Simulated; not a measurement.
# Pb4Se4, r2SCAN: a self-consistent calculation at fixed positions

Program: an electronic-structure code (development build), plane waves with its own PAW datasets. The cell is a known structure type with other elements put in, then strained and with its atoms displaced. It was generated, and needn't be a real material.

## Input

Lengths are in Å, energies in eV and positions fractional. Keys for the starting density, mixing and convergence are left out.

```yaml
crystal:
  lattice:
    - [-4.078684, 3.878383, 3.446091]
    - [4.209324, -4.033051, 3.772971]
    - [4.172512, 4.126878, -3.623296]
  atoms:
    - { symbol: Pb, position: [0.240872, 0.228458, 0.983847] }
    - { symbol: Pb, position: [0.769299, 0.780412, 0.069692] }
    - { symbol: Pb, position: [0.806886, 0.280286, 0.522195] }
    - { symbol: Pb, position: [0.220248, 0.743362, 0.498536] }
    - { symbol: Se, position: [0.679476, 0.218512, 0.829204] }
    - { symbol: Se, position: [0.158403, 0.332716, 0.491118] }
    - { symbol: Se, position: [0.337657, 0.778649, 0.12574] }
    - { symbol: Se, position: [0.782547, 0.672459, 0.462849] }
kpoints:
  mp_grid: { grid: [4, 3, 3], shift: [0.5, 0.0, 0.0] }
magnetization:
  spin_polarized: false
scf:
  occupations: { method: fermi_dirac, width: 0.0526 }
  lower_state_search: "off"
hamiltonian:
  pseudopotentials: { kind: paw }
  xc: r2scan
basis:
  ecutwfc: 500
```

## Result

- Free energy: -69596.2040 eV per cell, -8699.5255 eV per atom (its zero depends on the PAW datasets)
- Energy extrapolated to zero smearing: -69596.1869 eV per cell
- Valence electrons: 120
- k-points at the start of the run: 18
- Spin: not polarised

Electrons near each atom are the smooth valence density's integral over a sphere (radii in Å: Pb 1.40, Se 1.40). The spheres may overlap, only waves up to 11 Å⁻¹ are summed, and the values aren't ionic charges.

| Atom | Electrons |
|---|---|
| Pb 1 | 11.75 |
| Pb 2 | 11.81 |
| Pb 3 | 12.25 |
| Pb 4 | 12.04 |
| Se 5 | 15.00 |
| Se 6 | 15.28 |
| Se 7 | 14.90 |
| Se 8 | 15.00 |

Long-wave Fourier components of the smooth valence density, as its integral over the cell times exp(-iG·r), in electrons:

| h k l | d, Å | Re | Im |
|---|---|---|---|
| 0 0 1 | 5.855 | -12.4 | -3.92 |
| 1 -1 0 | 5.716 | -9.57 | 5.41 |
| 0 1 0 | 5.566 | -7.28 | 0.37 |
| 0 1 -1 | 5.477 | -9.13 | 0.37 |
| 1 0 -1 | 5.368 | -9.55 | -3.28 |
| 1 0 0 | 5.241 | 4.88 | 2.16 |
| 1 -1 -1 | 4.188 | 2.40 | 7.51 |
| 1 -1 1 | 3.999 | 11.8 | -11.1 |
| 1 1 -1 | 3.605 | 13.5 | -4.09 |
| 1 -2 0 | 3.345 | -16.5 | -5.17 |
| 0 1 1 | 3.342 | 43.5 | 3.11 |
| 1 0 -2 | 3.309 | 29.2 | -10.9 |
| 0 1 -2 | 3.284 | -34.3 | 6.72 |
| 1 -2 1 | 3.276 | 42.0 | 9.32 |

This state isn't known to be the ground state.
